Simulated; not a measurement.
# Ba4Bi4Zn2Ga5H5Ge5Ca5, r2SCAN: a self-consistent calculation at fixed positions

Program: an electronic-structure code (development build), plane waves with its own PAW datasets. The cell is a stack of two films. It was generated, and needn't be a real material.

## Input

Lengths are in Å, energies in eV and positions fractional. Keys for the starting density, mixing and convergence are left out.

```yaml
crystal:
  lattice:
    - [7.579232, 0.101077, -0.018762]
    - [-2.65521, -6.219016, 0.063972]
    - [-0.040943, -0.153219, 16.485409]
  atoms:
    - { symbol: Ba, position: [0.924558, 0.526806, 0.081567] }
    - { symbol: Ba, position: [0.496582, 0.722538, 0.006541] }
    - { symbol: Ba, position: [0.704776, 0.853203, 0.376261] }
    - { symbol: Ba, position: [0.318458, 0.183028, 0.220221] }
    - { symbol: Bi, position: [0.138195, 0.108489, 0.460291] }
    - { symbol: Bi, position: [0.924798, 0.969272, 0.126035] }
    - { symbol: Bi, position: [0.302489, 0.665681, 0.243216] }
    - { symbol: Bi, position: [0.755179, 0.427809, 0.341689] }
    - { symbol: Zn, position: [0.019954, 0.285719, 0.311266] }
    - { symbol: Zn, position: [0.010108, 0.77492, 0.29243] }
    - { symbol: Ga, position: [0.873453, 0.641962, 0.57038] }
    - { symbol: Ga, position: [0.482919, 0.125629, 0.657025] }
    - { symbol: Ga, position: [0.069391, 0.513449, 0.737133] }
    - { symbol: Ga, position: [0.631993, 0.88624, 0.854442] }
    - { symbol: Ga, position: [0.227781, 0.347157, 0.950846] }
    - { symbol: H, position: [0.028875, 0.501176, 0.543425] }
    - { symbol: H, position: [0.639076, 0.944818, 0.627531] }
    - { symbol: H, position: [0.190645, 0.39627, 0.705101] }
    - { symbol: H, position: [0.7969, 0.816308, 0.80682] }
    - { symbol: H, position: [0.371278, 0.178898, 0.90491] }
    - { symbol: Ge, position: [0.491551, 0.408123, 0.574831] }
    - { symbol: Ge, position: [0.06679, 0.831171, 0.680534] }
    - { symbol: Ge, position: [0.664125, 0.233947, 0.760822] }
    - { symbol: Ge, position: [0.238494, 0.697037, 0.857027] }
    - { symbol: Ge, position: [0.81883, 0.084006, 0.955204] }
    - { symbol: Ca, position: [0.443064, 0.85269, 0.521247] }
    - { symbol: Ca, position: [0.022753, 0.288754, 0.607456] }
    - { symbol: Ca, position: [0.565431, 0.673794, 0.702586] }
    - { symbol: Ca, position: [0.131592, 0.089371, 0.807844] }
    - { symbol: Ca, position: [0.738094, 0.475379, 0.898444] }
kpoints:
  mp_grid: { grid: [3, 3, 2], shift: [0.5, 0.5, 0.5] }
magnetization:
  spin_polarized: false
scf:
  occupations: { method: fermi_dirac }
  lower_state_search: "off"
hamiltonian:
  pseudopotentials: { kind: paw }
  xc: r2scan
basis:
  ecutwfc: 500
```

## Result

- Free energy: -129807.0646 eV per cell, -4326.9022 eV per atom (its zero depends on the PAW datasets)
- Energy extrapolated to zero smearing: -129806.9007 eV per cell
- Valence electrons: 314
- k-points at the start of the run: 9
- Spin: not polarised

Electrons near each atom are the smooth valence density's integral over a sphere (radii in Å: Ba 1.40, Bi 1.40, Zn 1.40, Ga 1.40, H 0.66, Ge 1.40, Ca 1.40). The spheres may overlap, only waves up to 11 Å⁻¹ are summed, and the values aren't ionic charges.

| Atom | Electrons |
|---|---|
| Ba 1 | 7.39 |
| Ba 2 | 7.59 |
| Ba 3 | 7.45 |
| Ba 4 | 7.43 |
| Bi 5 | 12.87 |
| Bi 6 | 12.96 |
| Bi 7 | 12.98 |
| Bi 8 | 13.07 |
| Zn 9 | 11.20 |
| Zn 10 | 11.33 |
| Ga 11 | 11.98 |
| Ga 12 | 12.39 |
| Ga 13 | 12.46 |
| Ga 14 | 12.41 |
| Ga 15 | 11.96 |
| H 16 | 0.71 |
| H 17 | 0.66 |
| H 18 | 0.75 |
| H 19 | 0.67 |
| H 20 | 0.59 |
| Ge 21 | 12.99 |
| Ge 22 | 13.07 |
| Ge 23 | 13.13 |
| Ge 24 | 12.90 |
| Ge 25 | 13.07 |
| Ca 26 | 8.38 |
| Ca 27 | 8.69 |
| Ca 28 | 8.50 |
| Ca 29 | 8.46 |
| Ca 30 | 8.45 |

Long-wave Fourier components of the smooth valence density, as its integral over the cell times exp(-iG·r), in electrons:

| h k l | d, Å | Re | Im |
|---|---|---|---|
| 0 0 1 | 16.483 | -10.5 | 40.5 |
| 0 0 2 | 8.242 | -29.5 | 10.5 |
| 1 0 0 | 6.931 | 29.8 | 2.83 |
| 1 0 1 | 6.396 | -0.65 | -20.1 |
| 1 0 -1 | 6.383 | 5.46 | 29.3 |
| 0 1 0 | 6.182 | -4.24 | 4.54 |
| 1 -1 0 | 5.967 | -0.38 | 6.05 |
| 0 1 1 | 5.824 | 11.3 | 4.67 |
| 0 1 -1 | 5.754 | 3.42 | 5.61 |
| 1 -1 -1 | 5.639 | -9.23 | 61.4 |
| 1 -1 1 | 5.583 | -0.84 | 21.1 |
| 0 0 3 | 5.494 | 22.8 | 35.9 |
| 1 0 2 | 5.312 | -19.5 | 13.1 |
| 1 0 -2 | 5.297 | -4.61 | 9.47 |

This state isn't known to be the ground state.
